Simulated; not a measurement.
# Si2Te4, PBEsol +U: a self-consistent calculation at fixed positions

Program: an electronic-structure code (development build), plane waves with its own PAW datasets. The cell is strained, with displaced atoms. It was generated, and needn't be a real material.

## Input

Lengths are in Å, energies in eV and positions fractional. Keys for the starting density, mixing and convergence are left out.

```yaml
crystal:
  lattice:
    - [6.242321, 3.595102, -0.065897]
    - [-2.122032, 3.666563, -0.023275]
    - [-0.03341, -0.061424, 6.65617]
  atoms:
    - { symbol: Si, position: [0.99119, 0.979335, 0.97959] }
    - { symbol: Si, position: [0.504388, 0.495759, 0.007234] }
    - { symbol: Te, position: [0.156378, 0.492787, 0.246652] }
    - { symbol: Te, position: [0.66123, 0.995462, 0.26931] }
    - { symbol: Te, position: [0.358184, 0.978138, 0.737563] }
    - { symbol: Te, position: [0.818947, 0.502294, 0.753424] }
kpoints:
  mp_grid: { grid: [3, 4, 3], shift: [0.0, 0.5, 0.0] }
magnetization:
  spin_polarized: false
scf:
  occupations: { method: gaussian, width: 0.0202 }
  lower_state_search: "off"
hamiltonian:
  pseudopotentials: { kind: paw }
  xc: pbesol
  hubbard:
    projectors: all-electron-ortho-atomic
    sites: [{ species: Te, l: p, u_eff: 1.56 }]
basis:
  ecutwfc: 420
```

## Result

- Free energy: -28843.0110 eV per cell, -4807.1685 eV per atom (its zero depends on the PAW datasets)
- Energy extrapolated to zero smearing: -28843.0108 eV per cell
- Valence electrons: 72
- k-points at the start of the run: 18
- Spin: not polarised

Electrons near each atom are the smooth valence density's integral over a sphere (radii in Å: Si 1.40, Te 1.40). The spheres may overlap, only waves up to 11 Å⁻¹ are summed, and the values aren't ionic charges.

| Atom | Electrons |
|---|---|
| Si 1 | 2.74 |
| Si 2 | 2.78 |
| Te 3 | 13.93 |
| Te 4 | 13.93 |
| Te 5 | 13.93 |
| Te 6 | 13.98 |

Eigenvalues of the Hubbard occupation matrices (for one spin):

- Te 3 5p: 0.66 0.69 0.72
- Te 4 5p: 0.66 0.68 0.72
- Te 5 5p: 0.66 0.69 0.71
- Te 6 5p: 0.63 0.68 0.72

Long-wave Fourier components of the smooth valence density, as its integral over the cell times exp(-iG·r), in electrons:

| h k l | d, Å | Re | Im |
|---|---|---|---|
| 1 0 0 | 7.203 | -2.64 | 2.32 |
| 0 0 1 | 6.655 | 3.71 | 0.26 |
| 1 0 -1 | 4.933 | 3.22 | 2.32 |
| 1 0 1 | 4.844 | 0.13 | -2.93 |
| 0 1 0 | 4.236 | -0.11 | 1.81 |
| 1 -1 0 | 3.655 | -20.4 | 1.13 |
| 1 1 0 | 3.648 | -19.7 | -1.02 |
| 2 0 0 | 3.601 | -15.1 | -0.79 |
| 0 1 -1 | 3.592 | -0.79 | -0.20 |
| 0 1 1 | 3.556 | -4.42 | 0.17 |
| 0 0 2 | 3.328 | -37.8 | 1.06 |
| 1 1 -1 | 3.224 | -30.5 | -2.17 |
| 1 -1 1 | 3.204 | 35.9 | -1.71 |
| 1 -1 -1 | 3.203 | -29.5 | 0.39 |

This state isn't known to be the ground state.
